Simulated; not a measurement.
# K2CaC2O6, PBE: a self-consistent calculation at fixed positions

Program: an electronic-structure code (development build), plane waves with its own PAW datasets. The cell matches entry 9016684 of the Crystallography Open Database, at 1.033 times its volume per atom.

## Input

Lengths are in Å, energies in eV and positions fractional. Keys for the starting density, mixing and convergence are left out.

```yaml
crystal:
  lattice:
    - [2.720076, 4.711308, 0.0]
    - [-2.720076, 4.711308, 0.0]
    - [0.0, -3.140869, 6.117164]
  atoms:
    - { symbol: K, position: [0.20927, 0.20927, 0.62781] }
    - { symbol: K, position: [0.79073, 0.79073, 0.37219] }
    - { symbol: Ca, position: [0.0, 0.0, 0.0] }
    - { symbol: C, position: [0.58831, 0.58831, 0.76493] }
    - { symbol: C, position: [0.41169, 0.41169, 0.23507] }
    - { symbol: O, position: [0.72528, 0.312, 0.76256] }
    - { symbol: O, position: [0.72528, 0.72528, 0.76256] }
    - { symbol: O, position: [0.312, 0.72528, 0.76256] }
    - { symbol: O, position: [0.27472, 0.688, 0.23744] }
    - { symbol: O, position: [0.688, 0.27472, 0.23744] }
    - { symbol: O, position: [0.27472, 0.27472, 0.23744] }
kpoints:
  mp_grid: { grid: [4, 4, 3], shift: [0.0, 0.0, 0.5] }
magnetization:
  spin_polarized: false
scf:
  occupations: { method: fermi_dirac, width: 0.0198 }
  lower_state_search: "off"
hamiltonian:
  pseudopotentials: { kind: paw }
  xc: pbe
basis:
  ecutwfc: 420
```

## Result

- Free energy: -8806.3390 eV per cell, -800.5763 eV per atom (its zero depends on the PAW datasets)
- Energy extrapolated to zero smearing: -8806.3390 eV per cell
- Valence electrons: 72
- k-points at the start of the run: 17
- Spin: not polarised

Electrons near each atom are the smooth valence density's integral over a sphere (radii in Å: K 1.40, Ca 1.40, C 1.06, O 0.95). The spheres may overlap, only waves up to 11 Å⁻¹ are summed, and the values aren't ionic charges.

| Atom | Electrons |
|---|---|
| K 1 | 7.85 |
| K 2 | 7.85 |
| Ca 3 | 8.53 |
| C 4 | 5.83 |
| C 5 | 5.83 |
| O 6 | 5.95 |
| O 7 | 5.94 |
| O 8 | 5.95 |
| O 9 | 5.95 |
| O 10 | 5.95 |
| O 11 | 5.94 |

Long-wave Fourier components of the smooth valence density, as its integral over the cell times exp(-iG·r), in electrons:

| h k l | d, Å | Re | Im |
|---|---|---|---|
| 0 0 1 | 6.117 | 1.12 | 0.00 |
| 0 1 0 | 4.563 | -1.45 | 0.00 |
| 1 0 0 | 4.563 | -1.45 | 0.00 |
| 1 1 -1 | 4.563 | -1.45 | 0.00 |
| 0 1 -1 | 4.191 | 8.70 | 0.00 |
| 1 0 -1 | 4.191 | 8.70 | 0.00 |
| 1 1 0 | 4.191 | 8.70 | 0.00 |
| 0 1 1 | 3.287 | -1.36 | 0.00 |
| 1 0 1 | 3.287 | -1.36 | 0.00 |
| 1 1 -2 | 3.287 | -1.36 | 0.00 |
| 0 0 2 | 3.059 | -25.9 | 0.00 |
| 0 1 -2 | 2.895 | 25.9 | 0.00 |
| 1 1 1 | 2.895 | 25.9 | 0.00 |
| 1 0 -2 | 2.895 | 25.9 | 0.00 |

This state isn't known to be the ground state.
